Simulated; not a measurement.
# SeO4Zn, a composed functional: a self-consistent calculation at fixed positions

Program: an electronic-structure code (development build), plane waves with its own PAW datasets. The cell is a known structure type with other elements put in, at an estimated volume. It was generated, and needn't be a real material.

## Input

Lengths are in Å, energies in eV and positions fractional. Keys for the starting density, mixing and convergence are left out.

```yaml
crystal:
  lattice:
    - [0.0, 3.630907, 3.630907]
    - [3.630907, 0.0, 3.630907]
    - [3.630907, 3.630907, 0.0]
  atoms:
    - { symbol: Se, position: [0.0, 0.0, 0.0] }
    - { symbol: O, position: [0.88, 0.88, 0.88] }
    - { symbol: O, position: [0.88, 0.88, 0.36] }
    - { symbol: O, position: [0.36, 0.88, 0.88] }
    - { symbol: O, position: [0.88, 0.36, 0.88] }
    - { symbol: Zn, position: [0.75, 0.75, 0.75] }
kpoints:
  mp_grid: { grid: [3, 3, 3], shift: [0, 0, 0] }
magnetization:
  spin_polarized: false
scf:
  occupations: { method: methfessel_paxton, width: 0.1201 }
hamiltonian:
  pseudopotentials: { kind: paw }
  xc:
    exchange: pbe
    correlation: pbe
    exx: { coeff: 0.302, omega: 0.264 }
basis:
  ecutwfc: 420
```

## Result

The hybrid ran on the mesh above. Its free energy and density were then corrected to a 4×4×4 mesh, by adding the change that a PBE run showed between the two meshes.

- Free energy: -11048.5206 eV per cell, -1841.4201 eV per atom (its zero depends on the PAW datasets)
- Valence electrons: 52
- k-points at the start of the run: 4
- Spin: not polarised

Electrons near each atom are the smooth valence density's integral over a sphere (radii in Å: Se 1.40, O 0.95, Zn 1.40). The spheres may overlap, only waves up to 11 Å⁻¹ are summed, and the values aren't ionic charges.

| Atom | Electrons |
|---|---|
| Se 1 | 20.94 |
| O 2 | 6.27 |
| O 3 | 6.27 |
| O 4 | 6.27 |
| O 5 | 6.27 |
| Zn 6 | 15.18 |

Long-wave Fourier components of the smooth valence density, as the integral over the cell of the density times exp(-iG·r), in electrons:

| h k l | d, Å | Re | Im |
|---|---|---|---|
| 0 0 1 | 4.193 | 20.5 | 16.5 |
| 0 1 0 | 4.193 | 20.5 | 16.5 |
| 1 0 0 | 4.193 | 20.5 | 16.5 |
| 1 1 1 | 4.193 | 20.5 | -16.5 |
| 0 1 1 | 3.631 | 3.72 | 0.00 |
| 1 0 1 | 3.631 | 3.72 | 0.00 |
| 1 1 0 | 3.631 | 3.72 | 0.00 |
| 0 1 -1 | 2.567 | 17.2 | 0.00 |
| 1 0 -1 | 2.567 | 17.2 | 0.00 |
| 1 1 2 | 2.567 | 17.2 | 0.00 |
| 1 2 1 | 2.567 | 17.2 | 0.00 |
| 1 -1 0 | 2.567 | 17.2 | 0.00 |
| 2 1 1 | 2.567 | 17.2 | 0.00 |
| 0 1 2 | 2.189 | 3.69 | -1.88 |

This state isn't known to be the ground state.
